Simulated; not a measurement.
# C8F2K6, a composed functional: a self-consistent calculation at fixed positions

Program: an electronic-structure code (development build), plane waves with its own PAW datasets. The cell is a known structure type with other elements put in, then strained and with its atoms displaced. It was generated, and needn't be a real material.

## Input

Lengths are in Å, energies in eV and positions fractional. Keys for the starting density, mixing and convergence are left out.

```yaml
crystal:
  lattice:
    - [3.670137, 1.962236, 5.642119]
    - [-3.682171, 2.041342, 5.619285]
    - [0.062491, -4.261584, 5.73182]
  atoms:
    - { symbol: C, position: [0.922037, 0.740186, 0.576341] }
    - { symbol: C, position: [0.571805, 0.922675, 0.749455] }
    - { symbol: C, position: [0.742942, 0.580559, 0.926504] }
    - { symbol: C, position: [0.064897, 0.251403, 0.425631] }
    - { symbol: C, position: [0.426928, 0.078812, 0.248242] }
    - { symbol: C, position: [0.252288, 0.426184, 0.076156] }
    - { symbol: F, position: [0.99954, 0.989978, 0.992275] }
    - { symbol: F, position: [0.500901, 0.502311, 0.498117] }
    - { symbol: K, position: [0.322483, 0.749262, 0.17759] }
    - { symbol: K, position: [0.185547, 0.313572, 0.756134] }
    - { symbol: K, position: [0.752615, 0.181014, 0.321967] }
    - { symbol: K, position: [0.697457, 0.248507, 0.801125] }
    - { symbol: K, position: [0.818795, 0.686178, 0.245446] }
    - { symbol: K, position: [0.254678, 0.813788, 0.688624] }
    - { symbol: C, position: [0.758722, 0.735587, 0.750702] }
    - { symbol: C, position: [0.252876, 0.241358, 0.245393] }
kpoints:
  mp_grid: { grid: [3, 3, 3], shift: [0.5, 0.0, 0.0] }
magnetization:
  spin_polarized: false
scf:
  occupations: { method: fermi_dirac, width: 0.1191 }
  lower_state_search: "off"
hamiltonian:
  pseudopotentials: { kind: paw }
  xc: { exchange: pbe, correlation: none }
basis:
  ecutwfc: 420
```

## Result

- Free energy: -12648.1040 eV per cell, -790.5065 eV per atom (its zero depends on the PAW datasets)
- Energy extrapolated to zero smearing: -12647.7951 eV per cell
- Valence electrons: 100
- k-points at the start of the run: 14
- Spin: not polarised

Electrons near each atom are the smooth valence density's integral over a sphere (radii in Å: C 1.06, F 0.96, K 1.40). The spheres may overlap, only waves up to 11 Å⁻¹ are summed, and the values aren't ionic charges.

| Atom | Electrons |
|---|---|
| C 1 | 4.20 |
| C 2 | 3.85 |
| C 3 | 4.21 |
| C 4 | 3.95 |
| C 5 | 4.13 |
| C 6 | 4.00 |
| F 7 | 6.71 |
| F 8 | 6.70 |
| K 9 | 7.93 |
| K 10 | 7.91 |
| K 11 | 7.92 |
| K 12 | 7.92 |
| K 13 | 7.95 |
| K 14 | 7.92 |
| C 15 | 5.72 |
| C 16 | 5.58 |

Long-wave Fourier components of the smooth valence density, as its integral over the cell times exp(-iG·r), in electrons:

| h k l | d, Å | Re | Im |
|---|---|---|---|
| 0 1 0 | 5.948 | -0.13 | 0.78 |
| 0 0 1 | 5.934 | 0.20 | 0.71 |
| 1 0 0 | 5.870 | 0.18 | 0.63 |
| 1 1 1 | 5.662 | 0.02 | 0.85 |
| 1 0 1 | 5.163 | 5.77 | -0.85 |
| 0 1 1 | 5.076 | 5.84 | 1.54 |
| 1 1 0 | 4.966 | 5.83 | -0.72 |
| 1 -1 0 | 3.675 | 5.15 | 0.22 |
| 0 1 -1 | 3.663 | 5.24 | 1.33 |
| 1 0 -1 | 3.596 | 5.45 | -1.84 |
| 1 1 2 | 3.566 | 18.1 | 1.14 |
| 1 2 1 | 3.505 | 18.3 | 2.56 |
| 2 1 1 | 3.500 | 17.7 | 1.13 |
| 1 -1 1 | 3.156 | 1.01 | -0.51 |

This state isn't known to be the ground state.
